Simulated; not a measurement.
# Cd, r2SCAN: a self-consistent calculation at fixed positions

Program: an electronic-structure code (development build), plane waves with its own PAW datasets. The system is an isolated atom, molecule or cluster in a periodic box.

## Input

Lengths are in Å, energies in eV and positions fractional. Keys for the starting density, mixing and convergence are left out.

```yaml
crystal:
  lattice:
    - [11.979612, 0.0, 0.0]
    - [0.0, 11.795441, 0.0]
    - [0.0, 0.0, 9.525198]
  atoms:
    - { symbol: Cd, position: [0.671945, 0.495182, 0.718056] }
kpoints:
  mp_grid: { grid: [1, 1, 1], shift: [0.0, 0.0, 0.0] }
magnetization:
  spin_polarized: false
scf:
  occupations: { method: cold, width: 0.0251 }
  lower_state_search: "off"
hamiltonian:
  pseudopotentials: { kind: paw }
  xc: r2scan
basis:
  ecutwfc: 500
```

## Result

- Free energy: -8267.1119 eV per cell, -8267.1119 eV per atom (its zero depends on the PAW datasets)
- Energy extrapolated to zero smearing: -8267.1119 eV per cell
- Valence electrons: 20
- k-points at the start of the run: 1
- Spin: not polarised

Electrons near each atom are the smooth valence density's integral over a sphere (radii in Å: Cd 1.40). The spheres may overlap, only waves up to 11 Å⁻¹ are summed, and the values aren't ionic charges.

| Atom | Electrons |
|---|---|
| Cd 1 | 18.60 |

Long-wave Fourier components of the smooth valence density, as its integral over the cell times exp(-iG·r), in electrons:

| h k l | d, Å | Re | Im |
|---|---|---|---|
| 1 0 0 | 11.980 | -9.14 | 17.1 |
| 0 1 0 | 11.795 | -19.4 | -0.59 |
| 0 0 1 | 9.525 | -3.81 | 18.7 |
| 1 1 0 | 8.405 | 9.37 | -16.4 |
| 1 -1 0 | 8.405 | 8.37 | -16.9 |
| 1 0 1 | 7.456 | -14.3 | -11.8 |
| 1 0 -1 | 7.456 | 17.8 | 5.30 |
| 0 1 1 | 7.411 | 4.24 | -18.0 |
| 0 1 -1 | 7.411 | 3.14 | 18.3 |
| 1 1 1 | 6.302 | 13.5 | 11.9 |
| 1 1 -1 | 6.302 | -17.1 | -5.67 |
| 1 -1 1 | 6.302 | 14.2 | 11.1 |
| 1 -1 -1 | 6.302 | -17.4 | -4.63 |
| 2 0 0 | 5.990 | -9.93 | -14.8 |

This state isn't known to be the ground state.
